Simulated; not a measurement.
# W8Mg8, PBE: a self-consistent calculation at fixed positions

Program: an electronic-structure code (development build), plane waves with its own PAW datasets. The cell is a slab in vacuum. It was generated, and needn't be a real material.

## Input

Lengths are in Å, energies in eV and positions fractional. Keys for the starting density, mixing and convergence are left out.

```yaml
crystal:
  lattice:
    - [4.881721, 0.0, 0.0]
    - [0.00749, 5.755311, 0.0]
    - [0.0, 0.0, 29.36497]
  atoms:
    - { symbol: W, position: [0.738049, 0.158954, 0.121986] }
    - { symbol: W, position: [0.770843, 0.101506, 0.287565] }
    - { symbol: W, position: [0.680356, 0.082117, 0.449186] }
    - { symbol: W, position: [0.674783, 0.996738, 0.598642] }
    - { symbol: W, position: [0.253035, 0.800499, 0.122192] }
    - { symbol: W, position: [0.204053, 0.750562, 0.284387] }
    - { symbol: W, position: [0.227981, 0.67268, 0.443363] }
    - { symbol: W, position: [0.210333, 0.62695, 0.603875] }
    - { symbol: Mg, position: [0.757918, 0.695673, 0.039718] }
    - { symbol: Mg, position: [0.746564, 0.64431, 0.194186] }
    - { symbol: Mg, position: [0.671431, 0.505076, 0.36719] }
    - { symbol: Mg, position: [0.648589, 0.536872, 0.518951] }
    - { symbol: Mg, position: [0.245963, 0.332975, 0.040677] }
    - { symbol: Mg, position: [0.262203, 0.223573, 0.212871] }
    - { symbol: Mg, position: [0.217992, 0.217561, 0.359532] }
    - { symbol: Mg, position: [0.106553, 0.113737, 0.515699] }
kpoints:
  mp_grid: { grid: [4, 3, 1], shift: [0.0, 0.0, 0.0] }
magnetization:
  spin_polarized: false
scf:
  occupations: { method: fermi_dirac }
  lower_state_search: "off"
hamiltonian:
  pseudopotentials: { kind: paw }
  xc: pbe
basis:
  ecutwfc: 420
```

## Result

- Free energy: -98424.4568 eV per cell, -6151.5285 eV per atom (its zero depends on the PAW datasets)
- Energy extrapolated to zero smearing: -98423.9909 eV per cell
- Valence electrons: 192
- k-points at the start of the run: 7
- Spin: not polarised

Electrons near each atom are the smooth valence density's integral over a sphere (radii in Å: W 1.40, Mg 1.40). The spheres may overlap, only waves up to 11 Å⁻¹ are summed, and the values aren't ionic charges.

| Atom | Electrons |
|---|---|
| W 1 | 11.74 |
| W 2 | 11.81 |
| W 3 | 11.76 |
| W 4 | 11.75 |
| W 5 | 11.76 |
| W 6 | 11.77 |
| W 7 | 11.74 |
| W 8 | 11.75 |
| Mg 9 | 8.63 |
| Mg 10 | 8.61 |
| Mg 11 | 8.71 |
| Mg 12 | 8.66 |
| Mg 13 | 8.63 |
| Mg 14 | 8.62 |
| Mg 15 | 8.72 |
| Mg 16 | 8.72 |

Long-wave Fourier components of the smooth valence density, as its integral over the cell times exp(-iG·r), in electrons:

| h k l | d, Å | Re | Im |
|---|---|---|---|
| 0 0 1 | 29.365 | -42.6 | -75.9 |
| 0 0 2 | 14.682 | 22.8 | -29.4 |
| 0 0 3 | 9.788 | -8.91 | -1.94 |
| 0 0 4 | 7.341 | -8.57 | -23.3 |
| 0 0 5 | 5.873 | 0.89 | -12.4 |
| 0 1 0 | 5.755 | 7.37 | 5.95 |
| 0 1 1 | 5.648 | -10.4 | -6.03 |
| 0 1 -1 | 5.648 | 1.32 | 4.21 |
| 0 1 2 | 5.358 | 5.59 | -3.99 |
| 0 1 -2 | 5.358 | -19.7 | 8.14 |
| 0 1 3 | 4.961 | -14.1 | 5.95 |
| 0 1 -3 | 4.961 | -2.62 | -6.92 |
| 0 0 6 | 4.894 | -8.82 | 16.6 |
| 1 0 0 | 4.882 | -2.80 | -0.68 |

This state isn't known to be the ground state.
